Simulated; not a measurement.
# RbO3Cl, PBE: a self-consistent calculation at fixed positions

Program: an electronic-structure code (development build), plane waves with its own PAW datasets. The cell is strained, with displaced atoms. It was generated, and needn't be a real material.

## Input

Lengths are in Å, energies in eV and positions fractional. Keys for the starting density, mixing and convergence are left out.

```yaml
crystal:
  lattice:
    - [3.077333, 1.76598, 2.816147]
    - [-3.086619, 1.846822, 2.774345]
    - [0.065368, -3.543517, 2.750522]
  atoms:
    - { symbol: Rb, position: [0.034651, 0.024079, 0.994252] }
    - { symbol: O, position: [0.537047, 0.118834, 0.545286] }
    - { symbol: O, position: [0.559094, 0.518615, 0.126933] }
    - { symbol: O, position: [0.098054, 0.506219, 0.502868] }
    - { symbol: Cl, position: [0.488336, 0.454855, 0.404507] }
kpoints:
  mp_grid: { grid: [4, 4, 4], shift: [0.5, 0.0, 0.0] }
magnetization:
  spin_polarized: false
scf:
  occupations: { method: fermi_dirac }
  lower_state_search: "off"
hamiltonian:
  pseudopotentials: { kind: paw }
  xc: pbe
basis:
  ecutwfc: 420
```

## Result

- Free energy: -6042.6339 eV per cell, -1208.5268 eV per atom (its zero depends on the PAW datasets)
- Energy extrapolated to zero smearing: -6042.6339 eV per cell
- Valence electrons: 34
- k-points at the start of the run: 32
- Spin: not polarised

Electrons near each atom are the smooth valence density's integral over a sphere (radii in Å: Rb 1.40, O 0.95, Cl 1.28). The spheres may overlap, only waves up to 11 Å⁻¹ are summed, and the values aren't ionic charges.

| Atom | Electrons |
|---|---|
| Rb 1 | 7.45 |
| O 2 | 5.66 |
| O 3 | 6.24 |
| O 4 | 5.53 |
| Cl 5 | 8.80 |

Long-wave Fourier components of the smooth valence density, as the integral over the cell of the density times exp(-iG·r), in electrons:

| h k l | d, Å | Re | Im |
|---|---|---|---|
| 0 1 0 | 4.526 | -5.20 | -5.02 |
| 1 0 0 | 4.502 | -4.40 | -1.62 |
| 0 0 1 | 4.468 | -4.78 | -4.50 |
| 1 1 0 | 3.316 | 5.52 | 4.10 |
| 1 0 1 | 3.306 | 5.92 | 6.03 |
| 0 1 1 | 3.240 | 6.29 | 9.42 |
| 0 1 -1 | 3.122 | 4.36 | -2.75 |
| 1 -1 0 | 3.081 | 4.12 | -1.82 |
| 1 0 -1 | 3.051 | 3.60 | -1.69 |
| 1 1 1 | 2.780 | 7.58 | -14.0 |
| 1 -1 1 | 2.572 | 10.1 | -5.78 |
| 1 1 -1 | 2.559 | 10.6 | -4.34 |
| 1 -1 -1 | 2.502 | 10.7 | 3.99 |
| 0 2 0 | 2.263 | 11.2 | -4.48 |

This state isn't known to be the ground state.
